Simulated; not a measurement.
# SmSi2Ru2, r2SCAN: a self-consistent calculation at fixed positions

Program: an electronic-structure code (development build), plane waves with its own PAW datasets. The cell matches entry 1538169 of the Crystallography Open Database, at 1.034 times its volume per atom.

## Input

Lengths are in Å, energies in eV and positions fractional. Keys for the starting density, mixing and convergence are left out.

```yaml
crystal:
  lattice:
    - [0.0, 4.218334, 0.0]
    - [4.218334, 0.0, 0.0]
    - [2.109167, 2.109167, -4.884864]
  atoms:
    - { symbol: Sm, position: [0.0, 0.0, 0.0] }
    - { symbol: Si, position: [0.375, 0.375, 0.25] }
    - { symbol: Si, position: [0.625, 0.625, 0.75] }
    - { symbol: Ru, position: [0.75, 0.25, 0.5] }
    - { symbol: Ru, position: [0.25, 0.75, 0.5] }
kpoints:
  mp_grid: { grid: [5, 5, 4], shift: [0.5, 0.5, 0.0] }
magnetization:
  spin_polarized: false
scf:
  occupations: { method: cold, width: 0.053 }
hamiltonian:
  pseudopotentials: { kind: paw }
  xc: r2scan
basis:
  ecutwfc: 500
```

## Result

- Free energy: -21316.9950 eV per cell, -4263.3990 eV per atom (its zero depends on the PAW datasets)
- Energy extrapolated to zero smearing: -21316.9953 eV per cell
- Valence electrons: 56
- k-points at the start of the run: 51 (the crystal's symmetry wasn't imposed)
- Spin: not polarised

Electrons near each atom are the smooth valence density's integral over a sphere (radii in Å: Sm 1.40, Si 1.40, Ru 1.40). The spheres may overlap, only waves up to 11 Å⁻¹ are summed, and the values aren't ionic charges.

| Atom | Electrons |
|---|---|
| Sm 1 | 13.67 |
| Si 2 | 3.83 |
| Si 3 | 3.83 |
| Ru 4 | 15.35 |
| Ru 5 | 15.35 |

Long-wave Fourier components of the smooth valence density, as its integral over the cell times exp(-iG·r), in electrons:

| h k l | d, Å | Re | Im |
|---|---|---|---|
| 0 0 1 | 4.885 | -14.1 | 0.00 |
| 0 1 0 | 3.873 | 8.03 | 0.00 |
| 0 1 1 | 3.873 | 8.03 | 0.00 |
| 1 0 0 | 3.873 | 8.03 | 0.00 |
| 1 0 1 | 3.873 | 8.03 | 0.00 |
| 1 1 1 | 2.983 | -8.54 | 0.00 |
| 1 -1 0 | 2.983 | -8.54 | 0.00 |
| 0 1 2 | 2.578 | 8.24 | 0.00 |
| 0 1 -1 | 2.578 | 8.24 | 0.00 |
| 1 0 2 | 2.578 | 8.24 | 0.00 |
| 1 0 -1 | 2.578 | 8.24 | 0.00 |
| 1 1 0 | 2.546 | 23.5 | 0.00 |
| 1 1 2 | 2.546 | 23.5 | 0.00 |
| 1 -1 1 | 2.546 | 23.5 | 0.00 |

This state isn't known to be the ground state.
